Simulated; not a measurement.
# Bi3Ga3Mg3, PBE: a self-consistent calculation at fixed positions

Program: an electronic-structure code (development build), plane waves with its own PAW datasets. The cell is disordered. It was generated, and needn't be a real material.

## Input

Lengths are in Å, energies in eV and positions fractional. Keys for the starting density, mixing and convergence are left out.

```yaml
crystal:
  lattice:
    - [5.890117, 0.486554, 1.190658]
    - [-0.658608, 6.257233, 0.623251]
    - [0.01601, 0.703081, 6.839673]
  atoms:
    - { symbol: Bi, position: [0.502868, 0.946223, 0.447669] }
    - { symbol: Bi, position: [0.52033, 0.587222, 0.171617] }
    - { symbol: Bi, position: [0.875419, 0.221509, 0.077745] }
    - { symbol: Ga, position: [0.746179, 0.939712, 0.802538] }
    - { symbol: Ga, position: [0.373058, 0.116511, 0.041458] }
    - { symbol: Ga, position: [0.977833, 0.772097, 0.40054] }
    - { symbol: Mg, position: [0.186707, 0.759571, 0.87931] }
    - { symbol: Mg, position: [0.654485, 0.455399, 0.715059] }
    - { symbol: Mg, position: [0.105061, 0.270772, 0.511079] }
kpoints:
  mp_grid: { grid: [3, 3, 3], shift: [0.5, 0.0, 0.5] }
magnetization:
  spin_polarized: false
scf:
  occupations: { method: fermi_dirac }
  lower_state_search: "off"
hamiltonian:
  pseudopotentials: { kind: paw }
  xc: pbe
basis:
  ecutwfc: 420
```

## Result

- Free energy: -54309.2737 eV per cell, -6034.3637 eV per atom (its zero depends on the PAW datasets)
- Energy extrapolated to zero smearing: -54309.1949 eV per cell
- Valence electrons: 114
- k-points at the start of the run: 14
- Spin: not polarised

Electrons near each atom are the smooth valence density's integral over a sphere (radii in Å: Bi 1.40, Ga 1.40, Mg 1.40). The spheres may overlap, only waves up to 11 Å⁻¹ are summed, and the values aren't ionic charges.

| Atom | Electrons |
|---|---|
| Bi 1 | 12.83 |
| Bi 2 | 12.79 |
| Bi 3 | 12.81 |
| Ga 4 | 11.81 |
| Ga 5 | 11.77 |
| Ga 6 | 11.68 |
| Mg 7 | 8.70 |
| Mg 8 | 8.75 |
| Mg 9 | 8.70 |

Long-wave Fourier components of the smooth valence density, as its integral over the cell times exp(-iG·r), in electrons:

| h k l | d, Å | Re | Im |
|---|---|---|---|
| 0 0 1 | 6.585 | 6.54 | -4.65 |
| 0 1 0 | 6.190 | 15.4 | 4.05 |
| 1 0 0 | 5.892 | -7.39 | 9.22 |
| 0 1 1 | 5.054 | -0.96 | -7.33 |
| 1 0 1 | 4.942 | -14.7 | 3.65 |
| 1 -1 0 | 4.368 | -0.82 | 1.77 |
| 1 1 0 | 4.174 | 0.22 | -4.40 |
| 0 1 -1 | 4.111 | 1.83 | -12.4 |
| 1 1 1 | 4.098 | 9.79 | -0.97 |
| 1 0 -1 | 3.991 | 0.16 | -2.69 |
| 1 -1 1 | 3.662 | -2.94 | -3.20 |
| 1 -1 -1 | 3.619 | -3.05 | 1.91 |
| 0 0 2 | 3.293 | 11.6 | 4.19 |
| 0 1 2 | 3.189 | -11.9 | 1.23 |

This state isn't known to be the ground state.
